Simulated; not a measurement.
# Ti2P2Ag2, a composed functional: a self-consistent calculation at fixed positions

Program: an electronic-structure code (development build), plane waves with its own PAW datasets. The cell is a known structure type with other elements put in, then strained and with its atoms displaced. It was generated, and needn't be a real material.

## Input

Lengths are in Å, energies in eV and positions fractional. Keys for the starting density, mixing and convergence are left out.

```yaml
crystal:
  lattice:
    - [0.003838, 4.689907, -0.036479]
    - [3.227738, 0.002612, 0.003184]
    - [1.610087, 2.390716, -5.721378]
  atoms:
    - { symbol: Ti, position: [0.129591, 0.607504, 0.755304] }
    - { symbol: Ti, position: [0.850208, 0.369827, 0.257783] }
    - { symbol: P, position: [0.291363, 0.004421, 0.970661] }
    - { symbol: P, position: [0.731635, 0.001268, 0.011905] }
    - { symbol: Ag, position: [0.2786, 0.268444, 0.406934] }
    - { symbol: Ag, position: [0.714141, 0.724976, 0.585105] }
kpoints:
  mp_grid: { grid: [3, 4, 2], shift: [0, 0, 0] }
magnetization:
  spin_polarized: false
scf:
  occupations: { method: fermi_dirac }
hamiltonian:
  pseudopotentials: { kind: paw }
  xc:
    exchange: hjs_pbesol
    correlation: pbesol
    exx: { coeff: 0.244, omega: 0.197 }
basis:
  ecutwfc: 420
```

## Result

The hybrid ran on the mesh above. Its free energy and density were then corrected to a 4×6×3 mesh, by adding the change that a PBEsol run showed between the two meshes.

- Free energy: -21538.1903 eV per cell, -3589.6984 eV per atom (its zero depends on the PAW datasets)
- Valence electrons: 72
- k-points at the start of the run: 14
- Spin: not polarised

Electrons near each atom are the smooth valence density's integral over a sphere (radii in Å: Ti 1.40, P 1.39, Ag 1.40). The spheres may overlap, only waves up to 11 Å⁻¹ are summed, and the values aren't ionic charges.

| Atom | Electrons |
|---|---|
| Ti 1 | 11.43 |
| Ti 2 | 11.39 |
| P 3 | 5.00 |
| P 4 | 5.07 |
| Ag 5 | 18.43 |
| Ag 6 | 18.47 |

Long-wave Fourier components of the smooth valence density, as its integral over the cell times exp(-iG·r), in electrons:

| h k l | d, Å | Re | Im |
|---|---|---|---|
| 0 0 1 | 5.704 | -21.1 | -0.29 |
| 1 0 1 | 4.361 | 3.07 | -0.17 |
| 1 0 0 | 4.314 | 4.44 | 0.67 |
| 0 1 0 | 3.107 | -10.6 | -0.92 |
| 0 1 1 | 3.104 | -16.8 | -0.67 |
| 1 0 2 | 2.976 | 10.8 | 1.66 |
| 1 0 -1 | 2.931 | 5.08 | -1.07 |
| 0 0 2 | 2.852 | -0.17 | 2.06 |
| 1 1 1 | 2.661 | 9.15 | 0.32 |
| 1 -1 0 | 2.657 | 9.42 | 0.19 |
| 0 1 -1 | 2.463 | 23.7 | 0.72 |
| 0 1 2 | 2.458 | 28.4 | 1.31 |
| 1 1 2 | 2.418 | -15.2 | -1.41 |
| 1 -1 1 | 2.418 | -20.0 | -0.41 |

This state isn't known to be the ground state.
